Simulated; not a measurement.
# Bi2PtO4Lu, LC-ωPBE: a self-consistent calculation at fixed positions

Program: an electronic-structure code (development build), plane waves with its own PAW datasets. The cell is a known structure type with other elements put in, then strained and with its atoms displaced. It was generated, and needn't be a real material.

## Input

Lengths are in Å, energies in eV and positions fractional. Keys for the starting density, mixing and convergence are left out.

```yaml
crystal:
  lattice:
    - [3.688806, -0.018253, 0.015549]
    - [-0.018253, 3.692879, -5.5e-05]
    - [0.038334, -0.000136, 9.095204]
  atoms:
    - { symbol: Bi, position: [0.502541, 0.488033, 0.737465] }
    - { symbol: Bi, position: [0.500757, 0.502755, 0.255076] }
    - { symbol: Pt, position: [0.975202, 0.998666, 0.499359] }
    - { symbol: O, position: [0.490175, 0.992208, 0.863412] }
    - { symbol: O, position: [0.992433, 0.509712, 0.857707] }
    - { symbol: O, position: [0.51061, 0.993955, 0.136062] }
    - { symbol: O, position: [0.009195, 0.494173, 0.134911] }
    - { symbol: Lu, position: [0.989469, 0.98615, 0.993686] }
kpoints:
  mp_grid: { grid: [3, 3, 1], shift: [0, 0, 0] }
magnetization:
  spin_polarized: false
scf:
  occupations: { method: fermi_dirac }
hamiltonian:
  pseudopotentials: { kind: paw }
  xc: lc_wpbe
basis:
  ecutwfc: 420
```

## Result

The hybrid ran on the mesh above. Its free energy and density were then corrected to a 5×5×2 mesh, by adding the change that a PBE run showed between the two meshes.

- Free energy: -54280.7985 eV per cell, -6785.0998 eV per atom (its zero depends on the PAW datasets)
- Valence electrons: 97
- k-points at the start of the run: 5
- Spin: not polarised

Electrons near each atom are the smooth valence density's integral over a sphere (radii in Å: Bi 1.40, Pt 1.40, O 0.95, Lu 1.40). The spheres may overlap, only waves up to 11 Å⁻¹ are summed, and the values aren't ionic charges.

| Atom | Electrons |
|---|---|
| Bi 1 | 12.84 |
| Bi 2 | 12.88 |
| Pt 3 | 16.70 |
| O 4 | 5.85 |
| O 5 | 5.86 |
| O 6 | 5.85 |
| O 7 | 5.84 |
| Lu 8 | 23.29 |

Long-wave Fourier components of the smooth valence density, as its integral over the cell times exp(-iG·r), in electrons:

| h k l | d, Å | Re | Im |
|---|---|---|---|
| 0 0 1 | 9.095 | 20.3 | 1.02 |
| 0 0 2 | 4.548 | 10.2 | 0.65 |
| 0 1 0 | 3.693 | 13.1 | 1.79 |
| 1 0 0 | 3.689 | 13.0 | 3.43 |
| 1 0 1 | 3.428 | 7.38 | 0.14 |
| 0 1 1 | 3.421 | 7.80 | 2.50 |
| 0 1 -1 | 3.421 | 7.13 | 1.30 |
| 1 0 -1 | 3.408 | 7.47 | -1.57 |
| 0 0 3 | 3.032 | -6.67 | 1.55 |
| 1 0 2 | 2.877 | 41.7 | 4.59 |
| 0 1 2 | 2.867 | 41.5 | 4.02 |
| 0 1 -2 | 2.867 | 42.8 | -0.28 |
| 1 0 -2 | 2.853 | 41.4 | 0.54 |
| 1 -1 0 | 2.623 | 22.1 | 0.87 |

This state isn't known to be the ground state.
